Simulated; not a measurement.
# Ag8Bi8Se16N, a composed functional: a self-consistent calculation at fixed positions

Program: an electronic-structure code (development build), plane waves with its own PAW datasets. The cell is a crystal's, with a point defect. It was generated, and needn't be a real material.

## Input

Lengths are in Å, energies in eV and positions fractional. Keys for the starting density, mixing and convergence are left out.

```yaml
crystal:
  lattice:
    - [2.570235, -8.114151, -0.14844]
    - [0.100542, 4.347019, -6.9653]
    - [11.638192, 7.988205, -0.127927]
  atoms:
    - { symbol: Ag, position: [0.003067, 0.033425, 0.985115] }
    - { symbol: Ag, position: [0.990825, 0.991825, 0.50887] }
    - { symbol: Ag, position: [0.014687, 0.492732, 0.005891] }
    - { symbol: Ag, position: [0.992911, 0.490026, 0.500469] }
    - { symbol: Ag, position: [0.516164, 0.009732, 0.992185] }
    - { symbol: Ag, position: [0.486412, 0.979508, 0.489926] }
    - { symbol: Ag, position: [0.511615, 0.509528, 0.9994] }
    - { symbol: Ag, position: [0.501538, 0.476078, 0.503764] }
    - { symbol: Bi, position: [0.257033, 0.24623, 0.258836] }
    - { symbol: Bi, position: [0.24396, 0.257773, 0.748823] }
    - { symbol: Bi, position: [0.239043, 0.75045, 0.254553] }
    - { symbol: Bi, position: [0.257574, 0.766917, 0.7575] }
    - { symbol: Bi, position: [0.747651, 0.23904, 0.247555] }
    - { symbol: Bi, position: [0.756951, 0.227036, 0.756889] }
    - { symbol: Bi, position: [0.744293, 0.746346, 0.24366] }
    - { symbol: Bi, position: [0.747447, 0.74917, 0.753061] }
    - { symbol: Se, position: [0.139178, 0.359917, 0.391037] }
    - { symbol: Se, position: [0.115358, 0.363393, 0.890998] }
    - { symbol: Se, position: [0.129285, 0.874834, 0.392024] }
    - { symbol: Se, position: [0.13682, 0.886057, 0.892706] }
    - { symbol: Se, position: [0.628702, 0.34337, 0.390648] }
    - { symbol: Se, position: [0.646269, 0.357266, 0.892462] }
    - { symbol: Se, position: [0.633615, 0.882226, 0.373369] }
    - { symbol: Se, position: [0.662952, 0.882092, 0.907608] }
    - { symbol: Se, position: [0.366593, 0.121738, 0.110406] }
    - { symbol: Se, position: [0.384425, 0.146032, 0.614583] }
    - { symbol: Se, position: [0.376425, 0.623841, 0.116298] }
    - { symbol: Se, position: [0.37642, 0.628107, 0.618835] }
    - { symbol: Se, position: [0.87614, 0.139342, 0.115244] }
    - { symbol: Se, position: [0.87859, 0.146762, 0.606113] }
    - { symbol: Se, position: [0.868693, 0.648492, 0.118637] }
    - { symbol: Se, position: [0.866223, 0.623801, 0.612646] }
    - { symbol: "N", position: [0.969298, 0.11546, 0.320919] }
kpoints:
  mp_grid: { grid: [3, 3, 2], shift: [0.5, 0.0, 0.5] }
magnetization:
  spin_polarized: false
scf:
  occupations: { method: fermi_dirac }
  lower_state_search: "off"
hamiltonian:
  pseudopotentials: { kind: paw }
  xc: { exchange: r2scan, correlation: pbesol }
basis:
  ecutwfc: 500
```

## Result

- Free energy: -248441.2389 eV per cell, -7528.5224 eV per atom (its zero depends on the PAW datasets)
- Energy extrapolated to zero smearing: -248441.1373 eV per cell
- Valence electrons: 533
- k-points at the start of the run: 9
- Spin: not polarised

Electrons near each atom are the smooth valence density's integral over a sphere (radii in Å: Ag 1.40, Bi 1.40, Se 1.40, N 1.02). The spheres may overlap, only waves up to 11 Å⁻¹ are summed, and the values aren't ionic charges.

| Atom | Electrons |
|---|---|
| Ag 1 | 18.09 |
| Ag 2 | 17.94 |
| Ag 3 | 17.93 |
| Ag 4 | 17.95 |
| Ag 5 | 17.98 |
| Ag 6 | 17.95 |
| Ag 7 | 17.89 |
| Ag 8 | 17.95 |
| Bi 9 | 12.58 |
| Bi 10 | 12.56 |
| Bi 11 | 12.56 |
| Bi 12 | 12.53 |
| Bi 13 | 12.63 |
| Bi 14 | 12.58 |
| Bi 15 | 12.57 |
| Bi 16 | 12.54 |
| Se 17 | 15.05 |
| Se 18 | 15.12 |
| Se 19 | 15.01 |
| Se 20 | 15.00 |
| Se 21 | 15.05 |
| Se 22 | 15.01 |
| Se 23 | 15.04 |
| Se 24 | 15.08 |
| Se 25 | 14.99 |
| Se 26 | 15.03 |
| Se 27 | 15.00 |
| Se 28 | 15.00 |
| Se 29 | 15.06 |
| Se 30 | 15.04 |
| Se 31 | 15.02 |
| Se 32 | 14.97 |
| N 33 | 4.60 |

Long-wave Fourier components of the smooth valence density, as its integral over the cell times exp(-iG·r), in electrons:

| h k l | d, Å | Re | Im |
|---|---|---|---|
| 0 0 1 | 13.205 | 0.66 | -5.49 |
| 1 0 0 | 7.338 | 7.24 | 6.53 |
| 1 -1 -1 | 7.103 | -2.26 | 8.20 |
| 0 1 0 | 7.014 | 11.5 | -16.2 |
| 1 0 -1 | 6.914 | -0.41 | 4.24 |
| 0 1 1 | 6.819 | 2.97 | -1.39 |
| 1 -1 0 | 6.738 | 3.38 | 10.5 |
| 0 0 2 | 6.603 | 73.0 | 8.04 |
| 1 0 1 | 6.009 | 0.74 | 5.57 |
| 1 -1 -2 | 5.863 | 0.86 | 4.50 |
| 0 1 -1 | 5.716 | 0.72 | 5.99 |
| 0 1 2 | 5.410 | 5.40 | 10.9 |
| 1 0 -2 | 5.366 | -0.91 | -2.61 |
| 1 -1 1 | 5.293 | 2.03 | 7.64 |

This state isn't known to be the ground state.
